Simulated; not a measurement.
# Cd2Ni3S2, r2SCAN: a self-consistent calculation at fixed positions

Program: an electronic-structure code (development build), plane waves with its own PAW datasets. The cell is a known structure type with other elements put in, at an estimated volume. It was generated, and needn't be a real material.

## Input

Lengths are in Å, energies in eV and positions fractional. Keys for the starting density, mixing and convergence are left out.

```yaml
crystal:
  lattice:
    - [2.669362, -1.541154, -4.359045]
    - [0.0, 3.082318, -4.359045]
    - [2.669362, 1.541154, 4.359045]
  atoms:
    - { symbol: Cd, position: [0.0, 0.0, 0.0] }
    - { symbol: Cd, position: [0.5, 0.5, 0.5] }
    - { symbol: Ni, position: [0.5, 0.0, 0.5] }
    - { symbol: Ni, position: [0.0, 0.5, 0.5] }
    - { symbol: Ni, position: [0.0, 0.0, 0.5] }
    - { symbol: S, position: [0.285, 0.285, 0.855] }
    - { symbol: S, position: [0.715, 0.715, 0.145] }
kpoints:
  mp_grid: { grid: [4, 4, 4], shift: [0.0, 0.0, 0.0] }
magnetization:
  spin_polarized: false
scf:
  occupations: { method: fermi_dirac, width: 0.0101 }
  lower_state_search: "off"
hamiltonian:
  pseudopotentials: { kind: paw }
  xc: r2scan
basis:
  ecutwfc: 500
```

## Result

- Free energy: -35886.3819 eV per cell, -5126.6260 eV per atom (its zero depends on the PAW datasets)
- Energy extrapolated to zero smearing: -35886.3813 eV per cell
- Valence electrons: 106
- k-points at the start of the run: 13
- Spin: not polarised

Electrons near each atom are the smooth valence density's integral over a sphere (radii in Å: Cd 1.40, Ni 1.38, S 1.32). The spheres may overlap, only waves up to 11 Å⁻¹ are summed, and the values aren't ionic charges.

| Atom | Electrons |
|---|---|
| Cd 1 | 18.80 |
| Cd 2 | 18.82 |
| Ni 3 | 18.03 |
| Ni 4 | 18.03 |
| Ni 5 | 18.03 |
| S 6 | 5.56 |
| S 7 | 5.56 |

Long-wave Fourier components of the smooth valence density, as its integral over the cell times exp(-iG·r), in electrons:

| h k l | d, Å | Re | Im |
|---|---|---|---|
| 0 0 1 | 4.359 | -41.9 | 0.00 |
| 1 1 -1 | 4.359 | 13.9 | 0.00 |
| 0 1 0 | 4.359 | 13.9 | 0.00 |
| 1 0 0 | 4.359 | 13.9 | 0.00 |
| 1 0 -1 | 3.775 | 9.25 | 0.00 |
| 0 1 -1 | 3.775 | 9.25 | 0.00 |
| 1 1 0 | 3.775 | 9.25 | 0.00 |
| 1 1 -2 | 2.669 | 14.5 | 0.00 |
| 1 0 1 | 2.669 | 14.5 | 0.00 |
| 0 1 1 | 2.669 | 14.5 | 0.00 |
| 1 2 -1 | 2.669 | 16.0 | 0.00 |
| 1 -1 0 | 2.669 | 16.0 | 0.00 |
| 2 1 -1 | 2.669 | 16.0 | 0.00 |
| 1 0 -2 | 2.276 | 9.14 | 0.00 |

This state isn't known to be the ground state.
